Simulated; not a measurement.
# Pt4Ho2, PBE: a self-consistent calculation at fixed positions

Program: an electronic-structure code (development build), plane waves with its own PAW datasets. The cell matches entry 1523545 of the Crystallography Open Database, at 1.007 times its volume per atom.

## Input

Lengths are in Å, energies in eV and positions fractional. Keys for the starting density, mixing and convergence are left out.

```yaml
crystal:
  lattice:
    - [0.0, 3.8047842, 3.8047842]
    - [3.8047842, 0.0, 3.8047842]
    - [3.8047842, 3.8047842, 0.0]
  atoms:
    - { symbol: Pt, position: [0.625, 0.625, 0.625] }
    - { symbol: Pt, position: [0.125, 0.625, 0.625] }
    - { symbol: Pt, position: [0.625, 0.625, 0.125] }
    - { symbol: Pt, position: [0.625, 0.125, 0.625] }
    - { symbol: Ho, position: [0.0, 0.0, 0.0], spin: 4.0 }
    - { symbol: Ho, position: [0.25, 0.25, 0.25], spin: 4.0 }
kpoints:
  mp_grid: { grid: [4, 4, 4], shift: [0.0, 0.0, 0.0] }
magnetization:
  spin_polarized: true
scf:
  occupations: { method: fermi_dirac, width: 0.0655 }
hamiltonian:
  pseudopotentials: { kind: paw }
  xc: pbe
basis:
  ecutwfc: 420
```

## Result

- Free energy: -72737.1367 eV per cell, -12122.8561 eV per atom (its zero depends on the PAW datasets)
- Energy extrapolated to zero smearing: -72737.0783 eV per cell
- Valence electrons: 114
- k-points at the start of the run: 36 (the crystal's symmetry wasn't imposed)
- Spin: collinear
- Total spin moment of the cell: about 7.2 μB

Electrons near each atom are the smooth valence density's integral over a sphere (radii in Å: Pt 1.40, Ho 1.40). The spheres may overlap, only waves up to 11 Å⁻¹ are summed, and the values aren't ionic charges. The spin moments are the program's own, from other spheres that don't overlap.

| Atom | Electrons | Spin moment, μB |
|---|---|---|
| Pt 1 | 17.17 | 0.01 |
| Pt 2 | 17.17 | 0.01 |
| Pt 3 | 17.17 | 0.01 |
| Pt 4 | 17.17 | 0.01 |
| Ho 5 | 18.92 | 3.57 |
| Ho 6 | 18.92 | 3.57 |

Long-wave Fourier components of the smooth valence density, as its integral over the cell times exp(-iG·r), in electrons:

| h k l | d, Å | Re | Im |
|---|---|---|---|
| 0 0 1 | 4.393 | -3.34 | 3.34 |
| 0 1 0 | 4.393 | -3.34 | 3.34 |
| 1 0 0 | 4.393 | -3.34 | 3.34 |
| 1 1 1 | 4.393 | -3.34 | -3.34 |
| 0 1 -1 | 2.690 | 24.8 | 0.00 |
| 1 0 -1 | 2.690 | 24.8 | 0.00 |
| 1 1 2 | 2.690 | 24.8 | 0.00 |
| 1 -1 0 | 2.690 | 24.8 | 0.00 |
| 1 2 1 | 2.690 | 24.8 | 0.00 |
| 2 1 1 | 2.690 | 24.8 | 0.00 |
| 0 1 2 | 2.294 | 22.1 | 22.1 |
| 0 2 1 | 2.294 | 22.1 | 22.1 |
| 1 0 2 | 2.294 | 22.1 | 22.1 |
| 1 1 -1 | 2.294 | 22.1 | -22.1 |

This state isn't known to be the ground state. An open f shell has many self-consistent states, and a run often ends in a higher one.
